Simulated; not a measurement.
# F3KCr, a composed functional: a self-consistent calculation at fixed positions

Program: an electronic-structure code (development build), plane waves with its own PAW datasets. The cell is a known structure type with other elements put in, at an estimated volume. It was generated, and needn't be a real material.

## Input

Lengths are in Å, energies in eV and positions fractional. Keys for the starting density, mixing and convergence are left out.

```yaml
crystal:
  lattice:
    - [4.212643, 0.0, 0.0]
    - [0.0, 4.212643, 0.0]
    - [0.0, 0.0, 4.212643]
  atoms:
    - { symbol: F, position: [0.5, 0.0, 0.0], spin: 0.0 }
    - { symbol: F, position: [0.0, 0.5, 0.0], spin: 0.0 }
    - { symbol: F, position: [0.0, 0.0, 0.5], spin: 0.0 }
    - { symbol: K, position: [0.5, 0.5, 0.5], spin: 0.0 }
    - { symbol: Cr, position: [0.0, 0.0, 0.0], spin: 3.0 }
kpoints:
  mp_grid: { grid: [4, 4, 4], shift: [0, 0, 0] }
magnetization:
  spin_polarized: true
scf:
  occupations: { method: fermi_dirac }
hamiltonian:
  pseudopotentials: { kind: paw }
  xc:
    exchange: hjs_pbesol
    correlation: pbesol
    exx: { coeff: 0.241, omega: 0.195 }
basis:
  ecutwfc: 420
```

## Result

- Free energy: -7291.9285 eV per cell, -1458.3857 eV per atom (its zero depends on the PAW datasets)
- Energy extrapolated to zero smearing: -7291.9283 eV per cell
- Valence electrons: 44
- k-points at the start of the run: 10
- Spin: collinear
- Total spin moment of the cell: about 4.0 μB

Electrons near each atom are the smooth valence density's integral over a sphere (radii in Å: F 0.96, K 1.40, Cr 1.40). The spheres may overlap, only waves up to 11 Å⁻¹ are summed, and the values aren't ionic charges. The spin moments are the program's own, from other spheres that don't overlap.

| Atom | Electrons | Spin moment, μB |
|---|---|---|
| F 1 | 6.75 | 0.05 |
| F 2 | 6.74 | 0.01 |
| F 3 | 6.75 | 0.05 |
| K 4 | 7.79 | 0.00 |
| Cr 5 | 13.16 | 3.27 |

Long-wave Fourier components of the smooth valence density, as its integral over the cell times exp(-iG·r), in electrons:

| h k l | d, Å | Re | Im |
|---|---|---|---|
| 0 0 1 | 4.213 | 10.9 | 0.00 |
| 0 1 0 | 4.213 | 11.0 | 0.00 |
| 1 0 0 | 4.213 | 10.9 | 0.00 |
| 0 1 1 | 2.979 | 8.84 | 0.00 |
| 0 1 -1 | 2.979 | 8.84 | 0.00 |
| 1 0 1 | 2.979 | 8.73 | 0.00 |
| 1 0 -1 | 2.979 | 8.73 | 0.00 |
| 1 1 0 | 2.979 | 8.84 | 0.00 |
| 1 -1 0 | 2.979 | 8.84 | 0.00 |
| 1 1 1 | 2.432 | -10.4 | 0.00 |
| 1 1 -1 | 2.432 | -10.4 | 0.00 |
| 1 -1 1 | 2.432 | -10.4 | 0.00 |
| 1 -1 -1 | 2.432 | -10.4 | 0.00 |
| 0 0 2 | 2.106 | 23.0 | 0.00 |

A later search on this cell and these settings reached a state 17 meV per atom lower, so the state above isn't the ground state.
